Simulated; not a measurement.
# As2Zr2Be2, RPBE: a self-consistent calculation at fixed positions

Program: an electronic-structure code (development build), plane waves with its own PAW datasets. The cell is a known structure type with other elements put in, at an estimated volume, with no exact symmetry. It was generated, and needn't be a real material.

## Input

Lengths are in Å, energies in eV and positions fractional. Keys for the starting density, mixing and convergence are left out.

```yaml
crystal:
  lattice:
    - [4.02386836, -0.02530183, 0.03710787]
    - [-0.02530183, 3.97057279, -0.02481689]
    - [0.06155576, -0.0411679, 6.73319082]
  atoms:
    - { symbol: As, position: [0.005819, 0.505706, 0.775542] }
    - { symbol: As, position: [0.491796, 0.992402, 0.231826] }
    - { symbol: Zr, position: [0.982487, 0.498131, 0.366239] }
    - { symbol: Zr, position: [0.504732, 0.970885, 0.631071] }
    - { symbol: Be, position: [0.040258, 0.005377, 0.006136] }
    - { symbol: Be, position: [0.465632, 0.546445, 0.020345] }
kpoints:
  mp_grid: { grid: [5, 5, 3], shift: [0.0, 0.5, 0.0] }
magnetization:
  spin_polarized: false
scf:
  occupations: { method: fermi_dirac }
  lower_state_search: "off"
hamiltonian:
  pseudopotentials: { kind: paw }
  xc: rpbe
basis:
  ecutwfc: 420
```

## Result

- Free energy: -18294.1813 eV per cell, -3049.0302 eV per atom (its zero depends on the PAW datasets)
- Energy extrapolated to zero smearing: -18294.1120 eV per cell
- Valence electrons: 58
- k-points at the start of the run: 38
- Spin: not polarised

Electrons near each atom are the smooth valence density's integral over a sphere (radii in Å: As 1.40, Zr 1.40, Be 1.31). The spheres may overlap, only waves up to 11 Å⁻¹ are summed, and the values aren't ionic charges.

| Atom | Electrons |
|---|---|
| As 1 | 14.16 |
| As 2 | 14.27 |
| Zr 3 | 9.97 |
| Zr 4 | 9.97 |
| Be 5 | 1.67 |
| Be 6 | 1.73 |

Long-wave Fourier components of the smooth valence density, as its integral over the cell times exp(-iG·r), in electrons:

| h k l | d, Å | Re | Im |
|---|---|---|---|
| 0 0 1 | 6.732 | -6.95 | -0.47 |
| 1 0 0 | 4.023 | -0.04 | -0.41 |
| 0 1 0 | 3.970 | -0.11 | 2.61 |
| 1 0 1 | 3.482 | 0.84 | 10.5 |
| 0 1 -1 | 3.438 | 0.35 | 11.1 |
| 1 0 -1 | 3.426 | 0.39 | -12.8 |
| 0 1 1 | 3.402 | -1.28 | -12.0 |
| 0 0 2 | 3.366 | -20.4 | 0.69 |
| 1 -1 0 | 2.844 | -29.5 | 0.75 |
| 1 1 0 | 2.808 | -29.1 | -1.96 |
| 1 -1 1 | 2.640 | 3.52 | -0.15 |
| 1 0 2 | 2.605 | -0.38 | 15.2 |
| 1 -1 -1 | 2.599 | 5.64 | -0.41 |
| 1 1 1 | 2.596 | 3.15 | 0.82 |

This state isn't known to be the ground state.
